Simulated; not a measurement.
# MnO2H2, a composed functional: a self-consistent calculation at fixed positions

Program: an electronic-structure code (development build), plane waves with its own PAW datasets. The cell is a known structure type with other elements put in, at an estimated volume. It was generated, and needn't be a real material.

## Input

Lengths are in Å, energies in eV and positions fractional. Keys for the starting density, mixing and convergence are left out.

```yaml
crystal:
  lattice:
    - [3.209536, 0.0, 0.0]
    - [-1.604768, 2.779543, 0.0]
    - [0.0, 0.0, 4.687373]
  atoms:
    - { symbol: Mn, position: [0.0, 0.0, 0.0], spin: 4.5 }
    - { symbol: O, position: [0.3333, 0.6667, 0.2246] }
    - { symbol: O, position: [0.6667, 0.3333, 0.7754] }
    - { symbol: H, position: [0.3333, 0.6667, 0.429] }
    - { symbol: H, position: [0.6667, 0.3333, 0.571] }
kpoints:
  mp_grid: { grid: [4, 4, 2], shift: [0, 0, 0] }
magnetization:
  spin_polarized: true
scf:
  occupations: { method: fermi_dirac }
hamiltonian:
  pseudopotentials: { kind: paw }
  xc: { preset: r2scan0, exx: 0.173 }
basis:
  ecutwfc: 500
```

## Result

The hybrid ran on the mesh above. Its free energy and density were then corrected to a 6×6×4 mesh, by adding the change that an r2SCAN run showed between the two meshes.

- Free energy: -5073.7056 eV per cell, -1014.7411 eV per atom (its zero depends on the PAW datasets)
- Valence electrons: 29
- k-points at the start of the run: 14
- Spin: collinear
- Total spin moment of the cell: about 5.0 μB

Electrons near each atom are the smooth valence density's integral over a sphere (radii in Å: Mn 1.40, O 0.95, H 0.66). The spheres may overlap, only waves up to 11 Å⁻¹ are summed, and the values aren't ionic charges. The spin moments are the program's own, from other spheres that don't overlap.

| Atom | Electrons | Spin moment, μB |
|---|---|---|
| Mn 1 | 14.32 | 4.25 |
| O 2 | 5.95 | 0.04 |
| O 3 | 5.95 | 0.04 |
| H 4 | 1.08 | 0.00 |
| H 5 | 1.08 | 0.00 |

Long-wave Fourier components of the smooth valence density, as its integral over the cell times exp(-iG·r), in electrons:

| h k l | d, Å | Re | Im |
|---|---|---|---|
| 0 0 1 | 4.687 | 13.0 | 0.00 |
| 0 1 0 | 2.780 | 5.12 | 0.00 |
| 1 0 0 | 2.780 | 5.12 | 0.00 |
| 1 -1 0 | 2.780 | 5.12 | 0.00 |
| 0 1 1 | 2.391 | 15.5 | 0.00 |
| 0 1 -1 | 2.391 | 1.90 | 0.00 |
| 1 0 1 | 2.391 | 1.90 | 0.00 |
| 1 0 -1 | 2.391 | 15.5 | 0.00 |
| 1 -1 1 | 2.391 | 15.5 | 0.00 |
| 1 -1 -1 | 2.391 | 1.90 | 0.00 |
| 0 0 2 | 2.344 | 2.06 | 0.00 |
| 0 1 2 | 1.792 | 10.1 | 0.00 |
| 0 1 -2 | 1.792 | 8.14 | 0.00 |
| 1 0 2 | 1.792 | 8.14 | 0.00 |

This state isn't known to be the ground state.
